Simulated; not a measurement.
# O8S2Li2, PBEsol: a self-consistent calculation at fixed positions

Program: an electronic-structure code (development build), plane waves with its own PAW datasets. The cell is a known structure type with other elements put in, at an estimated volume. It was generated, and needn't be a real material.

## Input

Lengths are in Å, energies in eV and positions fractional. Keys for the starting density, mixing and convergence are left out.

```yaml
crystal:
  lattice:
    - [2.567082, 3.905152, 0.0]
    - [2.567082, -3.905152, 0.0]
    - [0.0, 0.0, -6.312383]
  atoms:
    - { symbol: O, position: [0.25, 0.75, 0.95] }
    - { symbol: O, position: [0.75, 0.25, 0.45] }
    - { symbol: O, position: [0.75, 0.25, 0.05] }
    - { symbol: O, position: [0.25, 0.75, 0.55] }
    - { symbol: S, position: [0.36, 0.64, 0.75] }
    - { symbol: S, position: [0.64, 0.36, 0.25] }
    - { symbol: Li, position: [0.0, 0.0, 0.0] }
    - { symbol: Li, position: [0.0, 0.0, 0.5] }
    - { symbol: O, position: [0.73, 0.77, 0.75] }
    - { symbol: O, position: [0.27, 0.23, 0.25] }
    - { symbol: O, position: [0.77, 0.73, 0.25] }
    - { symbol: O, position: [0.23, 0.27, 0.75] }
kpoints:
  mp_grid: { grid: [4, 4, 3], shift: [0.0, 0.0, 0.5] }
magnetization:
  spin_polarized: false
scf:
  occupations: { method: gaussian, width: 0.0166 }
  lower_state_search: "off"
hamiltonian:
  pseudopotentials: { kind: paw }
  xc: pbesol
basis:
  ecutwfc: 420
```

## Result

- Free energy: -6657.7398 eV per cell, -554.8117 eV per atom (its zero depends on the PAW datasets)
- Energy extrapolated to zero smearing: -6657.7385 eV per cell
- Valence electrons: 66
- k-points at the start of the run: 14
- Spin: not polarised

Electrons near each atom are the smooth valence density's integral over a sphere (radii in Å: O 0.95, S 1.32, Li 1.40). The spheres may overlap, only waves up to 11 Å⁻¹ are summed, and the values aren't ionic charges.

| Atom | Electrons |
|---|---|
| O 1 | 5.76 |
| O 2 | 5.76 |
| O 3 | 5.76 |
| O 4 | 5.76 |
| S 5 | 8.70 |
| S 6 | 8.70 |
| Li 7 | 3.67 |
| Li 8 | 3.67 |
| O 9 | 5.71 |
| O 10 | 5.71 |
| O 11 | 5.71 |
| O 12 | 5.71 |

Long-wave Fourier components of the smooth valence density, as its integral over the cell times exp(-iG·r), in electrons:

| h k l | d, Å | Re | Im |
|---|---|---|---|
| 1 0 0 | 4.290 | -0.12 | 0.00 |
| 0 1 0 | 4.290 | -0.12 | 0.00 |
| 1 -1 0 | 3.905 | 2.36 | 0.00 |
| 1 0 1 | 3.548 | 10.4 | 0.00 |
| 1 0 -1 | 3.548 | -10.4 | 0.00 |
| 0 1 1 | 3.548 | -10.4 | 0.00 |
| 0 1 -1 | 3.548 | 10.4 | 0.00 |
| 1 -1 1 | 3.321 | -9.71 | 0.00 |
| 1 -1 -1 | 3.321 | 9.71 | 0.00 |
| 0 0 2 | 3.156 | -4.45 | 0.00 |
| 1 1 0 | 2.567 | 6.65 | 0.00 |
| 0 1 2 | 2.542 | 5.48 | 0.00 |
| 0 1 -2 | 2.542 | 5.48 | 0.00 |
| 1 0 2 | 2.542 | 5.48 | 0.00 |

This state isn't known to be the ground state.
